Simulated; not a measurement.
# Sn8Sb4, a composed functional: a self-consistent calculation at fixed positions

Program: an electronic-structure code (development build), plane waves with its own PAW datasets. The cell is a known structure type with other elements put in, at an estimated volume. It was generated, and needn't be a real material.

## Input

Lengths are in Å, energies in eV and positions fractional. Keys for the starting density, mixing and convergence are left out.

```yaml
crystal:
  lattice:
    - [-5.05283, 2.921034, 0.0]
    - [0.0, 2.921034, 9.941102]
    - [5.05283, 2.921034, 0.0]
  atoms:
    - { symbol: Sn, position: [0.83362, 0.0, 0.16638] }
    - { symbol: Sn, position: [0.16638, 0.0, 0.83362] }
    - { symbol: Sn, position: [0.91638, 0.5, 0.08362] }
    - { symbol: Sn, position: [0.58362, 0.5, 0.41638] }
    - { symbol: Sn, position: [0.58347, 0.83306, 0.58347] }
    - { symbol: Sn, position: [0.41653, 0.16694, 0.41653] }
    - { symbol: Sn, position: [0.16653, 0.66694, 0.66653] }
    - { symbol: Sn, position: [0.33347, 0.33306, 0.83347] }
    - { symbol: Sb, position: [0.87252, 0.25496, 0.87252] }
    - { symbol: Sb, position: [0.12748, 0.74504, 0.12748] }
    - { symbol: Sb, position: [0.87748, 0.24504, 0.37748] }
    - { symbol: Sb, position: [0.62252, 0.75496, 0.12252] }
kpoints:
  mp_grid: { grid: [4, 2, 4], shift: [0.5, 0.0, 0.5] }
magnetization:
  spin_polarized: false
scf:
  occupations: { method: fermi_dirac }
  lower_state_search: "off"
hamiltonian:
  pseudopotentials: { kind: paw }
  xc: { exchange: rpbe, correlation: lda }
basis:
  ecutwfc: 420
```

## Result

- Free energy: -74912.2660 eV per cell, -6242.6888 eV per atom (its zero depends on the PAW datasets)
- Energy extrapolated to zero smearing: -74912.1197 eV per cell
- Valence electrons: 172
- k-points at the start of the run: 12
- Spin: not polarised

Electrons near each atom are the smooth valence density's integral over a sphere (radii in Å: Sn 1.40, Sb 1.40). The spheres may overlap, only waves up to 11 Å⁻¹ are summed, and the values aren't ionic charges.

| Atom | Electrons |
|---|---|
| Sn 1 | 12.27 |
| Sn 2 | 12.27 |
| Sn 3 | 12.27 |
| Sn 4 | 12.27 |
| Sn 5 | 12.25 |
| Sn 6 | 12.25 |
| Sn 7 | 12.25 |
| Sn 8 | 12.25 |
| Sb 9 | 13.33 |
| Sb 10 | 13.33 |
| Sb 11 | 13.33 |
| Sb 12 | 13.33 |

Long-wave Fourier components of the smooth valence density, as its integral over the cell times exp(-iG·r), in electrons:

| h k l | d, Å | Re | Im |
|---|---|---|---|
| 0 2 0 | 4.971 | -25.8 | 0.00 |
| 0 0 1 | 4.902 | 8.59 | -8.59 |
| 0 1 1 | 4.902 | 8.58 | 8.58 |
| 1 0 0 | 4.902 | 8.59 | 8.59 |
| 1 1 0 | 4.902 | 8.58 | -8.58 |
| 1 1 -1 | 4.504 | -1.38 | 0.00 |
| 1 -1 -1 | 4.504 | -1.38 | 0.00 |
| 0 1 -1 | 4.021 | -5.95 | 5.95 |
| 0 2 1 | 4.021 | -5.95 | 5.95 |
| 1 2 0 | 4.021 | -5.95 | -5.95 |
| 1 -1 0 | 4.021 | -5.95 | 5.95 |
| 0 2 -1 | 3.126 | 11.1 | 11.1 |
| 0 3 1 | 3.126 | 11.1 | 11.1 |
| 1 3 0 | 3.126 | 11.1 | -11.1 |

This state isn't known to be the ground state.
